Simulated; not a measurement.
# Ca6Ge2O2, a composed functional: a self-consistent calculation at fixed positions

Program: an electronic-structure code (development build), plane waves with its own PAW datasets. The cell is a slab in vacuum. It was generated, and needn't be a real material.

## Input

Lengths are in Å, energies in eV and positions fractional. Keys for the starting density, mixing and convergence are left out.

```yaml
crystal:
  lattice:
    - [6.661335, 0.0, 0.0]
    - [-3.291134, 5.771036, 0.0]
    - [0.0, 0.0, 16.291201]
  atoms:
    - { symbol: Ca, position: [0.942152, 0.94297, 0.291611] }
    - { symbol: Ca, position: [0.678229, 0.380047, 0.112533] }
    - { symbol: Ca, position: [0.96669, 0.494223, 0.323196] }
    - { symbol: Ca, position: [0.373942, 0.966267, 0.316801] }
    - { symbol: Ca, position: [0.624321, 0.867641, 0.120311] }
    - { symbol: Ca, position: [0.152018, 0.340704, 0.12814] }
    - { symbol: Ge, position: [0.417014, 0.504965, 0.29483] }
    - { symbol: Ge, position: [0.116711, 0.852921, 0.109433] }
    - { symbol: O, position: [0.828135, 0.219554, 0.227033] }
    - { symbol: O, position: [0.509582, 0.600242, 0.046394] }
kpoints:
  mp_grid: { grid: [3, 3, 1], shift: [0.0, 0.0, 0.0] }
magnetization:
  spin_polarized: false
scf:
  occupations: { method: gaussian, width: 0.115 }
  lower_state_search: "off"
hamiltonian:
  pseudopotentials: { kind: paw }
  xc: { exchange: rpbe, correlation: pbe }
basis:
  ecutwfc: 420
```

## Result

- Free energy: -20668.9069 eV per cell, -2066.8907 eV per atom (its zero depends on the PAW datasets)
- Energy extrapolated to zero smearing: -20668.8851 eV per cell
- Valence electrons: 100
- k-points at the start of the run: 5
- Spin: not polarised

Electrons near each atom are the smooth valence density's integral over a sphere (radii in Å: Ca 1.40, Ge 1.40, O 0.95). The spheres may overlap, only waves up to 11 Å⁻¹ are summed, and the values aren't ionic charges.

| Atom | Electrons |
|---|---|
| Ca 1 | 8.47 |
| Ca 2 | 8.41 |
| Ca 3 | 8.54 |
| Ca 4 | 8.44 |
| Ca 5 | 8.80 |
| Ca 6 | 8.45 |
| Ge 7 | 12.73 |
| Ge 8 | 12.68 |
| O 9 | 5.58 |
| O 10 | 5.59 |

Long-wave Fourier components of the smooth valence density, as its integral over the cell times exp(-iG·r), in electrons:

| h k l | d, Å | Re | Im |
|---|---|---|---|
| 0 0 1 | 16.291 | 23.9 | -76.6 |
| 0 0 2 | 8.146 | -27.1 | -19.3 |
| 1 0 0 | 5.787 | 0.39 | -4.47 |
| 0 1 0 | 5.771 | -6.26 | 6.58 |
| 1 -1 0 | 5.752 | 4.82 | 2.83 |
| 1 0 1 | 5.453 | -5.15 | -0.63 |
| 1 0 -1 | 5.453 | 1.79 | 4.89 |
| 0 1 1 | 5.440 | 1.89 | 8.00 |
| 0 1 -1 | 5.440 | -1.98 | 0.89 |
| 0 0 3 | 5.430 | 10.3 | -10.1 |
| 1 -1 1 | 5.424 | 8.29 | -2.52 |
| 1 -1 -1 | 5.424 | 1.41 | 1.61 |
| 1 0 2 | 4.717 | -0.70 | -1.46 |
| 1 0 -2 | 4.717 | -9.08 | 3.24 |

This state isn't known to be the ground state.
